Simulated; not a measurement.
# Sn2Si2Nb2, PBE0: a self-consistent calculation at fixed positions

Program: an electronic-structure code (development build), plane waves with its own PAW datasets. The cell is a known structure type with other elements put in, at an estimated volume. It was generated, and needn't be a real material.

## Input

Lengths are in Å, energies in eV and positions fractional. Keys for the starting density, mixing and convergence are left out.

```yaml
crystal:
  lattice:
    - [3.573938, 0.0, 0.0]
    - [0.0, 3.573938, 0.0]
    - [0.0, 0.0, 8.087329]
  atoms:
    - { symbol: Sn, position: [0.25, 0.25, 0.6117] }
    - { symbol: Sn, position: [0.75, 0.75, 0.3883] }
    - { symbol: Si, position: [0.75, 0.25, 0.0] }
    - { symbol: Si, position: [0.25, 0.75, 0.0] }
    - { symbol: Nb, position: [0.25, 0.25, 0.2558] }
    - { symbol: Nb, position: [0.75, 0.75, 0.7442] }
kpoints:
  mp_grid: { grid: [3, 3, 2], shift: [0, 0, 0] }
magnetization:
  spin_polarized: false
scf:
  occupations: { method: fermi_dirac }
hamiltonian:
  pseudopotentials: { kind: paw }
  xc: pbe0
basis:
  ecutwfc: 420
```

## Result

The hybrid ran on the mesh above. Its free energy and density were then corrected to a 5×5×3 mesh, by adding the change that a PBE run showed between the two meshes.

- Free energy: -22437.0964 eV per cell, -3739.5161 eV per atom (its zero depends on the PAW datasets)
- Valence electrons: 62
- k-points at the start of the run: 6
- Spin: not polarised

Electrons near each atom are the smooth valence density's integral over a sphere (radii in Å: Sn 1.40, Si 1.40, Nb 1.40). The spheres may overlap, only waves up to 11 Å⁻¹ are summed, and the values aren't ionic charges.

| Atom | Electrons |
|---|---|
| Sn 1 | 12.63 |
| Sn 2 | 12.63 |
| Si 3 | 3.60 |
| Si 4 | 3.60 |
| Nb 5 | 11.49 |
| Nb 6 | 11.49 |

Long-wave Fourier components of the smooth valence density, as its integral over the cell times exp(-iG·r), in electrons:

| h k l | d, Å | Re | Im |
|---|---|---|---|
| 0 0 1 | 8.087 | -13.7 | 0.00 |
| 0 0 2 | 4.044 | -10.4 | 0.00 |
| 0 1 1 | 3.269 | -3.49 | 0.00 |
| 0 1 -1 | 3.269 | 3.49 | 0.00 |
| 1 0 1 | 3.269 | -3.49 | 0.00 |
| 1 0 -1 | 3.269 | 3.49 | 0.00 |
| 0 0 3 | 2.696 | 10.2 | 0.00 |
| 0 1 2 | 2.678 | -13.7 | 0.00 |
| 0 1 -2 | 2.678 | 13.7 | 0.00 |
| 1 0 2 | 2.678 | -13.7 | 0.00 |
| 1 0 -2 | 2.678 | 13.7 | 0.00 |
| 1 1 0 | 2.527 | -23.5 | 0.00 |
| 1 -1 0 | 2.527 | 23.5 | 0.00 |
| 1 1 1 | 2.412 | 11.2 | 0.00 |

This state isn't known to be the ground state.
